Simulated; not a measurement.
# O8Sr4C2, a composed functional: a self-consistent calculation at fixed positions

Program: an electronic-structure code (development build), plane waves with its own PAW datasets. The cell is a known structure type with other elements put in, then strained and with its atoms displaced. It was generated, and needn't be a real material.

## Input

Lengths are in Å, energies in eV and positions fractional. Keys for the starting density, mixing and convergence are left out.

```yaml
crystal:
  lattice:
    - [5.748004, 0.002268, 0.103144]
    - [0.003808, 9.306485, -0.115411]
    - [0.06046, -0.040297, 3.320215]
  atoms:
    - { symbol: O, position: [0.343029, 0.303248, 0.042214] }
    - { symbol: O, position: [0.653882, 0.674395, 0.958995] }
    - { symbol: O, position: [0.881319, 0.168145, 0.972901] }
    - { symbol: O, position: [0.151731, 0.808229, 0.968806] }
    - { symbol: Sr, position: [0.076403, 0.340375, 0.553453] }
    - { symbol: Sr, position: [0.958026, 0.679827, 0.519813] }
    - { symbol: Sr, position: [0.576275, 0.177302, 0.528168] }
    - { symbol: Sr, position: [0.422509, 0.830847, 0.482406] }
    - { symbol: C, position: [0.981776, 0.991063, 0.003526] }
    - { symbol: C, position: [0.508513, 0.519072, 0.006038] }
    - { symbol: O, position: [0.222092, 0.05063, 0.547691] }
    - { symbol: O, position: [0.741459, 0.962914, 0.508742] }
    - { symbol: O, position: [0.698707, 0.46157, 0.528832] }
    - { symbol: O, position: [0.323776, 0.52724, 0.542278] }
kpoints:
  mp_grid: { grid: [3, 2, 5], shift: [0.5, 0.0, 0.5] }
magnetization:
  spin_polarized: false
scf:
  occupations: { method: gaussian, width: 0.021 }
  lower_state_search: "off"
hamiltonian:
  pseudopotentials: { kind: paw }
  xc: { exchange: { b88: 0.29, rpw86: 0.71 }, correlation: vwn5 }
total_charge: -1
basis:
  ecutwfc: 420
```

## Result

- Free energy: -19609.6357 eV per cell, -1400.6883 eV per atom (its zero depends on the PAW datasets)
- Energy extrapolated to zero smearing: -19609.6349 eV per cell
- Valence electrons: 97
- k-points at the start of the run: 16
- Spin: not polarised

Electrons near each atom are the smooth valence density's integral over a sphere (radii in Å: O 0.95, Sr 1.40, C 1.06). The spheres may overlap, only waves up to 11 Å⁻¹ are summed, and the values aren't ionic charges.

| Atom | Electrons |
|---|---|
| O 1 | 5.68 |
| O 2 | 5.72 |
| O 3 | 5.68 |
| O 4 | 5.76 |
| Sr 5 | 8.44 |
| Sr 6 | 8.40 |
| Sr 7 | 8.42 |
| Sr 8 | 8.48 |
| C 9 | 3.04 |
| C 10 | 3.18 |
| O 11 | 5.56 |
| O 12 | 5.62 |
| O 13 | 5.57 |
| O 14 | 5.59 |

Long-wave Fourier components of the smooth valence density, as its integral over the cell times exp(-iG·r), in electrons:

| h k l | d, Å | Re | Im |
|---|---|---|---|
| 0 1 0 | 9.304 | -0.06 | 0.06 |
| 1 0 0 | 5.745 | -1.97 | -1.59 |
| 1 1 0 | 4.892 | 3.76 | 0.70 |
| 1 -1 0 | 4.885 | 4.66 | 0.51 |
| 0 2 0 | 4.652 | -4.78 | -1.08 |
| 1 2 0 | 3.618 | 7.60 | 2.75 |
| 1 -2 0 | 3.613 | -13.8 | 3.49 |
| 0 0 1 | 3.318 | -16.4 | 8.09 |
| 0 1 -1 | 3.150 | 0.45 | 1.55 |
| 0 3 0 | 3.102 | -1.46 | -1.80 |
| 0 1 1 | 3.101 | 0.67 | -0.24 |
| 1 0 1 | 2.919 | 3.12 | 2.07 |
| 2 0 0 | 2.873 | -4.02 | -2.09 |
| 1 0 -1 | 2.829 | 3.81 | -2.26 |

This state isn't known to be the ground state.
